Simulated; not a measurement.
# O4Pt2Ni2, PBE: a self-consistent calculation at fixed positions

Program: an electronic-structure code (development build), plane waves with its own PAW datasets. The cell is a known structure type with other elements put in, at an estimated volume. It was generated, and needn't be a real material.

## Input

Lengths are in Å, energies in eV and positions fractional. Keys for the starting density, mixing and convergence are left out.

```yaml
crystal:
  lattice:
    - [2.75983545, 0.0, 0.0]
    - [-1.37991773, 2.39008888, 0.0]
    - [0.0, 0.0, 11.81847059]
  atoms:
    - { symbol: O, position: [0.3333, 0.6667, 0.075] }
    - { symbol: O, position: [0.6666, 0.3333, 0.575] }
    - { symbol: O, position: [0.3333, 0.6667, 0.425] }
    - { symbol: O, position: [0.6667, 0.3334, 0.925] }
    - { symbol: Pt, position: [0.3333, 0.6667, 0.25] }
    - { symbol: Pt, position: [0.6666, 0.3333, 0.75] }
    - { symbol: Ni, position: [0.0, 0.0, 0.0], spin: 2, spin_axis: [0.28207, -0.62267, 0.72987] }
    - { symbol: Ni, position: [0.0, 0.0, 0.5], spin: 2, spin_axis: [-0.80693, -0.08629, 0.58432] }
kpoints:
  mp_grid: { grid: [7, 7, 2], shift: [0.0, 0.0, 0.5] }
magnetization:
  noncollinear: true
  spin_orbit: false
scf:
  occupations: { method: fermi_dirac }
hamiltonian:
  pseudopotentials: { kind: paw }
  xc: pbe
basis:
  ecutwfc: 420
```

## Result

- Free energy: -38988.9052 eV per cell, -4873.6132 eV per atom (its zero depends on the PAW datasets)
- Energy extrapolated to zero smearing: -38988.8346 eV per cell
- Valence electrons: 96
- k-points at the start of the run: 49
- Spin: spinor wavefunctions
- Total spin moment of the cell: about (0.0, 0.0, 0.0) μB

Electrons near each atom are the smooth valence density's integral over a sphere (radii in Å: O 0.95, Pt 1.40, Ni 1.38). The spheres may overlap, only waves up to 11 Å⁻¹ are summed, and the values aren't ionic charges. The spin moments are the program's own, under a smooth weight round each atom that overlaps its neighbours', so an atom can show some of a neighbour's spin and they needn't add up to the total.

| Atom | Electrons | Spin moment (x, y, z), μB |
|---|---|---|
| O 1 | 5.82 | 0.14, -0.07, 0.02 |
| O 2 | 5.82 | -0.14, 0.07, -0.02 |
| O 3 | 5.82 | -0.14, 0.07, -0.02 |
| O 4 | 5.82 | 0.14, -0.07, 0.02 |
| Pt 5 | 17.08 | 0.00, 0.00, 0.00 |
| Pt 6 | 17.08 | 0.00, 0.00, 0.00 |
| Ni 7 | 19.93 | 0.49, -0.25, 0.07 |
| Ni 8 | 19.93 | -0.49, 0.25, -0.07 |

Long-wave Fourier components of the smooth valence density, as its integral over the cell times exp(-iG·r), in electrons:

| h k l | d, Å | Re | Im |
|---|---|---|---|
| 0 0 2 | 5.909 | 14.7 | 0.00 |
| 0 0 4 | 2.955 | 42.9 | 0.00 |
| 0 1 0 | 2.390 | 8.19 | 0.00 |
| 1 -1 0 | 2.390 | 8.18 | 0.00 |
| 1 0 0 | 2.390 | 8.18 | 0.00 |
| 0 1 1 | 2.343 | 19.7 | 0.00 |
| 0 1 -1 | 2.343 | -19.7 | 0.00 |
| 1 -1 1 | 2.343 | 19.7 | 0.01 |
| 1 -1 -1 | 2.343 | -19.7 | -0.01 |
| 1 0 1 | 2.343 | -19.7 | 0.00 |
| 1 0 -1 | 2.343 | 19.7 | 0.01 |
| 0 1 2 | 2.216 | 26.1 | 0.00 |
| 0 1 -2 | 2.216 | 26.1 | 0.00 |
| 1 -1 2 | 2.216 | 26.1 | 0.00 |

This state isn't known to be the ground state.
